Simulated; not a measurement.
# CdTlPd, PBE0: a self-consistent calculation at fixed positions

Program: an electronic-structure code (development build), plane waves with its own PAW datasets. The cell is a known structure type with other elements put in, then strained and with its atoms displaced. It was generated, and needn't be a real material.

## Input

Lengths are in Å, energies in eV and positions fractional. Keys for the starting density, mixing and convergence are left out.

```yaml
crystal:
  lattice:
    - [0.038174, 3.18817, 3.1409]
    - [3.196551, 0.022462, 3.156612]
    - [3.16072, 3.168051, 0.058292]
  atoms:
    - { symbol: Cd, position: [0.517756, 0.497906, 0.488115] }
    - { symbol: Tl, position: [0.016244, 0.99764, 0.966165] }
    - { symbol: Pd, position: [0.254635, 0.271693, 0.231072] }
kpoints:
  mp_grid: { grid: [3, 3, 3], shift: [0, 0, 0] }
magnetization:
  spin_polarized: false
scf:
  occupations: { method: fermi_dirac, width: 0.0239 }
hamiltonian:
  pseudopotentials: { kind: paw }
  xc: pbe0
basis:
  ecutwfc: 420
```

## Result

The hybrid ran on the mesh above. Its free energy and density were then corrected to a 5×5×5 mesh, by adding the change that a PBE run showed between the two meshes.

- Free energy: -26677.3200 eV per cell, -8892.4400 eV per atom (its zero depends on the PAW datasets)
- Valence electrons: 51
- k-points at the start of the run: 14
- Spin: not polarised

Electrons near each atom are the smooth valence density's integral over a sphere (radii in Å: Cd 1.40, Tl 1.40, Pd 1.40). The spheres may overlap, only waves up to 11 Å⁻¹ are summed, and the values aren't ionic charges.

| Atom | Electrons |
|---|---|
| Cd 1 | 18.83 |
| Tl 2 | 11.41 |
| Pd 3 | 17.54 |

Long-wave Fourier components of the smooth valence density, as its integral over the cell times exp(-iG·r), in electrons:

| h k l | d, Å | Re | Im |
|---|---|---|---|
| 1 1 1 | 3.682 | -6.22 | 14.8 |
| 0 1 0 | 3.647 | -8.62 | -13.3 |
| 1 0 0 | 3.622 | -7.11 | -12.4 |
| 0 0 1 | 3.591 | -5.35 | -12.5 |
| 1 0 1 | 3.167 | 9.00 | -0.81 |
| 0 1 1 | 3.159 | 8.75 | 3.08 |
| 1 1 0 | 3.119 | 8.97 | 0.01 |
| 1 2 1 | 2.246 | 23.7 | -1.04 |
| 2 1 1 | 2.237 | 23.7 | -1.96 |
| 1 1 2 | 2.237 | 23.5 | 2.70 |
| 1 -1 0 | 2.236 | 23.6 | -0.92 |
| 0 1 -1 | 2.207 | 23.0 | -3.68 |
| 1 0 -1 | 2.194 | 22.7 | -4.54 |
| 1 2 2 | 1.918 | -5.92 | -6.25 |

This state isn't known to be the ground state.
